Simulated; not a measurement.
# Cu2Rb2S4, a composed functional: a self-consistent calculation at fixed positions

Program: an electronic-structure code (development build), plane waves with its own PAW datasets. The cell is a known structure type with other elements put in, at an estimated volume. It was generated, and needn't be a real material.

## Input

Lengths are in Å, energies in eV and positions fractional. Keys for the starting density, mixing and convergence are left out.

```yaml
crystal:
  lattice:
    - [4.932193, 0.0, 0.0]
    - [-2.466096, 4.271408, 0.0]
    - [0.0, 0.0, 9.392135]
  atoms:
    - { symbol: Cu, position: [0.0, 0.0, 0.25] }
    - { symbol: Cu, position: [0.0, 0.0, 0.75] }
    - { symbol: Rb, position: [0.6667, 0.3333, 0.25] }
    - { symbol: Rb, position: [0.3334, 0.6667, 0.75] }
    - { symbol: S, position: [0.6667, 0.3333, 0.5846] }
    - { symbol: S, position: [0.3334, 0.6667, 0.0846] }
    - { symbol: S, position: [0.6667, 0.3333, 0.9154] }
    - { symbol: S, position: [0.3333, 0.6666, 0.4154] }
kpoints:
  mp_grid: { grid: [3, 3, 1], shift: [0, 0, 0] }
magnetization:
  spin_polarized: false
scf:
  occupations: { method: fermi_dirac }
hamiltonian:
  pseudopotentials: { kind: paw }
  xc:
    exchange: pbe
    correlation: pbe
    exx: { coeff: 0.363, omega: 0.143 }
basis:
  ecutwfc: 420
```

## Result

The hybrid ran on the mesh above. Its free energy and density were then corrected to a 4×4×2 mesh, by adding the change that a PBE run showed between the two meshes.

- Free energy: -23394.6507 eV per cell, -2924.3313 eV per atom (its zero depends on the PAW datasets)
- Valence electrons: 80
- k-points at the start of the run: 5
- Spin: not polarised

Electrons near each atom are the smooth valence density's integral over a sphere (radii in Å: Cu 1.40, Rb 1.40, S 1.32). The spheres may overlap, only waves up to 11 Å⁻¹ are summed, and the values aren't ionic charges.

| Atom | Electrons |
|---|---|
| Cu 1 | 17.86 |
| Cu 2 | 17.86 |
| Rb 3 | 7.54 |
| Rb 4 | 7.54 |
| S 5 | 4.98 |
| S 6 | 4.98 |
| S 7 | 4.98 |
| S 8 | 4.98 |

Long-wave Fourier components of the smooth valence density, as its integral over the cell times exp(-iG·r), in electrons:

| h k l | d, Å | Re | Im |
|---|---|---|---|
| 0 0 2 | 4.696 | -37.6 | 0.00 |
| 0 1 0 | 4.271 | 18.9 | 0.00 |
| 1 0 0 | 4.271 | 18.9 | 0.00 |
| 1 -1 0 | 4.271 | 18.9 | 0.00 |
| 0 1 1 | 3.888 | -2.90 | 0.00 |
| 0 1 -1 | 3.888 | 2.91 | 0.00 |
| 1 0 1 | 3.888 | 2.90 | 0.00 |
| 1 0 -1 | 3.888 | -2.91 | 0.00 |
| 1 -1 1 | 3.888 | -2.90 | 0.00 |
| 1 -1 -1 | 3.888 | 2.90 | 0.00 |
| 0 1 2 | 3.160 | -28.1 | 0.00 |
| 0 1 -2 | 3.160 | -28.1 | 0.00 |
| 1 0 2 | 3.160 | -28.1 | 0.00 |
| 1 0 -2 | 3.160 | -28.1 | 0.00 |

This state isn't known to be the ground state.
